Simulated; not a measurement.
# TiS2Li, r2SCAN: a self-consistent calculation at fixed positions

Program: an electronic-structure code (development build), plane waves with its own PAW datasets. The cell is a known structure type with other elements put in, then strained and with its atoms displaced. It was generated, and needn't be a real material.

## Input

Lengths are in Å, energies in eV and positions fractional. Keys for the starting density, mixing and convergence are left out.

```yaml
crystal:
  lattice:
    - [1.707238, 2.979897, -0.053816]
    - [-1.718031, 2.986128, -0.028748]
    - [-0.043666, -0.083034, 5.808497]
  atoms:
    - { symbol: Ti, position: [0.029108, 0.93741, 0.014382] }
    - { symbol: S, position: [0.234056, 0.3804, 0.260298] }
    - { symbol: S, position: [0.631599, 0.73561, 0.691533] }
    - { symbol: Li, position: [0.038262, 0.878678, 0.52074] }
kpoints:
  mp_grid: { grid: [6, 6, 3], shift: [0.5, 0.5, 0.0] }
magnetization:
  spin_polarized: false
scf:
  occupations: { method: fermi_dirac, width: 0.0309 }
  lower_state_search: "off"
hamiltonian:
  pseudopotentials: { kind: paw }
  xc: r2scan
basis:
  ecutwfc: 500
```

## Result

- Free energy: -4525.4685 eV per cell, -1131.3671 eV per atom (its zero depends on the PAW datasets)
- Energy extrapolated to zero smearing: -4525.4628 eV per cell
- Valence electrons: 27
- k-points at the start of the run: 54
- Spin: not polarised

Electrons near each atom are the smooth valence density's integral over a sphere (radii in Å: Ti 1.40, S 1.32, Li 1.40). The spheres may overlap, only waves up to 11 Å⁻¹ are summed, and the values aren't ionic charges.

| Atom | Electrons |
|---|---|
| Ti 1 | 10.93 |
| S 2 | 5.58 |
| S 3 | 5.48 |
| Li 4 | 4.01 |

Long-wave Fourier components of the smooth valence density, as the integral over the cell of the density times exp(-iG·r), in electrons:

| h k l | d, Å | Re | Im |
|---|---|---|---|
| 0 0 1 | 5.806 | 5.54 | -0.85 |
| 1 1 0 | 2.982 | 4.90 | 2.26 |
| 0 1 0 | 2.975 | 5.84 | 4.98 |
| 1 0 0 | 2.965 | 7.38 | -2.45 |
| 0 0 2 | 2.903 | 4.25 | -3.24 |
| 1 1 -1 | 2.684 | 2.57 | 1.13 |
| 1 0 -1 | 2.670 | 8.86 | 0.73 |
| 0 1 -1 | 2.649 | 8.16 | -0.39 |
| 0 1 1 | 2.647 | 1.61 | 1.63 |
| 1 1 1 | 2.623 | 8.10 | 0.79 |
| 1 0 1 | 2.612 | 1.66 | -3.04 |
| 1 1 -2 | 2.110 | 7.63 | 2.53 |
| 1 0 -2 | 2.103 | 6.45 | 0.07 |
| 0 1 -2 | 2.079 | 5.10 | 4.00 |

This state isn't known to be the ground state.
